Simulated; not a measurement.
# Cs2FeBr6K, ωPBEh: a self-consistent calculation at fixed positions

Program: an electronic-structure code (development build), plane waves with its own PAW datasets. The cell is a known structure type with other elements put in, then strained and with its atoms displaced. It was generated, and needn't be a real material.

## Input

Lengths are in Å, energies in eV and positions fractional. Keys for the starting density, mixing and convergence are left out.

```yaml
crystal:
  lattice:
    - [0.144184, 5.215319, 5.506779]
    - [5.475856, 0.087097, 5.563867]
    - [5.536297, 5.332847, 0.026656]
  atoms:
    - { symbol: Cs, position: [0.784897, 0.724475, 0.726569] }
    - { symbol: Cs, position: [0.295166, 0.2511, 0.235718] }
    - { symbol: Fe, position: [0.003597, 0.967981, 0.007783] }
    - { symbol: Br, position: [0.772336, 0.745606, 0.234778] }
    - { symbol: Br, position: [0.253922, 0.20336, 0.772629] }
    - { symbol: Br, position: [0.243103, 0.802765, 0.762664] }
    - { symbol: Br, position: [0.736075, 0.232822, 0.253994] }
    - { symbol: Br, position: [0.756369, 0.25587, 0.785783] }
    - { symbol: Br, position: [0.235625, 0.766581, 0.229109] }
    - { symbol: K, position: [0.50472, 0.495814, 0.48289] }
kpoints:
  mp_grid: { grid: [2, 2, 2], shift: [0, 0, 0] }
magnetization:
  spin_polarized: false
scf:
  occupations: { method: fermi_dirac }
hamiltonian:
  pseudopotentials: { kind: paw }
  xc: wpbeh
basis:
  ecutwfc: 420
```

## Result

The hybrid ran on the mesh above. Its free energy and density were then corrected to a 3×3×3 mesh, by adding the change that a PBE run showed between the two meshes.

- Free energy: -34080.1560 eV per cell, -3408.0156 eV per atom (its zero depends on the PAW datasets)
- Valence electrons: 85
- k-points at the start of the run: 8
- Spin: not polarised

Electrons near each atom are the smooth valence density's integral over a sphere (radii in Å: Cs 1.40, Fe 1.40, Br 1.40, K 1.40). The spheres may overlap, only waves up to 11 Å⁻¹ are summed, and the values aren't ionic charges.

| Atom | Electrons |
|---|---|
| Cs 1 | 6.68 |
| Cs 2 | 6.69 |
| Fe 3 | 15.51 |
| Br 4 | 6.13 |
| Br 5 | 6.10 |
| Br 6 | 6.18 |
| Br 7 | 6.13 |
| Br 8 | 6.12 |
| Br 9 | 6.15 |
| K 10 | 8.00 |

Long-wave Fourier components of the smooth valence density, as its integral over the cell times exp(-iG·r), in electrons:

| h k l | d, Å | Re | Im |
|---|---|---|---|
| 1 1 1 | 6.325 | 15.1 | 0.40 |
| 0 0 1 | 6.287 | 10.3 | -1.73 |
| 0 1 0 | 6.185 | 9.92 | 2.39 |
| 1 0 0 | 6.101 | 7.67 | 0.03 |
| 1 1 0 | 5.521 | 19.7 | 2.85 |
| 0 1 1 | 5.431 | 20.0 | 2.70 |
| 1 0 1 | 5.228 | 20.0 | 0.38 |
| 1 2 1 | 3.902 | 19.7 | 3.61 |
| 1 0 -1 | 3.842 | 18.7 | -3.66 |
| 1 1 2 | 3.841 | 20.1 | 5.39 |
| 0 1 -1 | 3.808 | 19.2 | 0.56 |
| 2 1 1 | 3.785 | 18.6 | -0.27 |
| 1 -1 0 | 3.696 | 18.2 | -9.87 |
| 2 2 1 | 3.328 | 7.19 | 2.55 |

This state isn't known to be the ground state.
